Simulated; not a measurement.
# Si12Fe4, a composed functional: a self-consistent calculation at fixed positions

Program: an electronic-structure code (development build), plane waves with its own PAW datasets. The cell is a known structure type with other elements put in, at an estimated volume. It was generated, and needn't be a real material.

## Input

Lengths are in Å, energies in eV and positions fractional. Keys for the starting density, mixing and convergence are left out.

```yaml
crystal:
  lattice:
    - [6.044121, 0.0, 0.0]
    - [0.0, 6.044121, 0.0]
    - [0.0, 0.0, 6.325732]
  atoms:
    - { symbol: Si, position: [0.15558, 0.15558, 0.23796] }
    - { symbol: Si, position: [0.34442, 0.65558, 0.73796] }
    - { symbol: Si, position: [0.84442, 0.84442, 0.23796] }
    - { symbol: Si, position: [0.65558, 0.34442, 0.73796] }
    - { symbol: Si, position: [0.65558, 0.34442, 0.26204] }
    - { symbol: Si, position: [0.84442, 0.84442, 0.76204] }
    - { symbol: Si, position: [0.34442, 0.65558, 0.26204] }
    - { symbol: Si, position: [0.15558, 0.15558, 0.76204] }
    - { symbol: Si, position: [0.5, 0.0, 0.0] }
    - { symbol: Si, position: [0.5, 0.0, 0.5] }
    - { symbol: Si, position: [0.0, 0.5, 0.5] }
    - { symbol: Si, position: [0.0, 0.5, 0.0] }
    - { symbol: Fe, position: [0.8437, 0.1563, 0.0] }
    - { symbol: Fe, position: [0.3437, 0.3437, 0.5] }
    - { symbol: Fe, position: [0.1563, 0.8437, 0.0] }
    - { symbol: Fe, position: [0.6563, 0.6563, 0.5] }
kpoints:
  mp_grid: { grid: [3, 3, 3], shift: [0.0, 0.0, 0.0] }
magnetization:
  spin_polarized: false
scf:
  occupations: { method: tetrahedron }
  lower_state_search: "off"
hamiltonian:
  pseudopotentials: { kind: paw }
  xc: { exchange: { pbe: 0.59, rpbe: 0.41 }, correlation: pbe }
basis:
  ecutwfc: 420
```

## Result

- Free energy: -25573.0521 eV per cell, -1598.3158 eV per atom (its zero depends on the PAW datasets)
- Valence electrons: 112
- k-points at the start of the run: 6
- Spin: not polarised

Electrons near each atom are the smooth valence density's integral over a sphere (radii in Å: Si 1.40, Fe 1.40). The spheres may overlap, only waves up to 11 Å⁻¹ are summed, and the values aren't ionic charges.

| Atom | Electrons |
|---|---|
| Si 1 | 3.42 |
| Si 2 | 3.42 |
| Si 3 | 3.42 |
| Si 4 | 3.42 |
| Si 5 | 3.42 |
| Si 6 | 3.42 |
| Si 7 | 3.42 |
| Si 8 | 3.42 |
| Si 9 | 3.50 |
| Si 10 | 3.50 |
| Si 11 | 3.50 |
| Si 12 | 3.50 |
| Fe 13 | 16.62 |
| Fe 14 | 16.62 |
| Fe 15 | 16.62 |
| Fe 16 | 16.62 |

Long-wave Fourier components of the smooth valence density, as its integral over the cell times exp(-iG·r), in electrons:

| h k l | d, Å | Re | Im |
|---|---|---|---|
| 0 1 1 | 4.370 | 30.8 | 0.00 |
| 0 1 -1 | 4.370 | 30.8 | 0.00 |
| 1 0 1 | 4.370 | 30.8 | 0.00 |
| 1 0 -1 | 4.370 | 30.8 | 0.00 |
| 1 1 0 | 4.274 | 13.4 | 0.00 |
| 1 -1 0 | 4.274 | 13.4 | 0.00 |
| 1 1 1 | 3.541 | 34.1 | 0.00 |
| 1 1 -1 | 3.541 | 34.1 | 0.00 |
| 1 -1 1 | 3.541 | -34.1 | 0.00 |
| 1 -1 -1 | 3.541 | -34.1 | 0.00 |
| 0 0 2 | 3.163 | 42.9 | 0.00 |
| 0 2 0 | 3.022 | -16.8 | 0.00 |
| 2 0 0 | 3.022 | -16.8 | 0.00 |
| 1 2 0 | 2.703 | 28.9 | 0.00 |

This state isn't known to be the ground state.
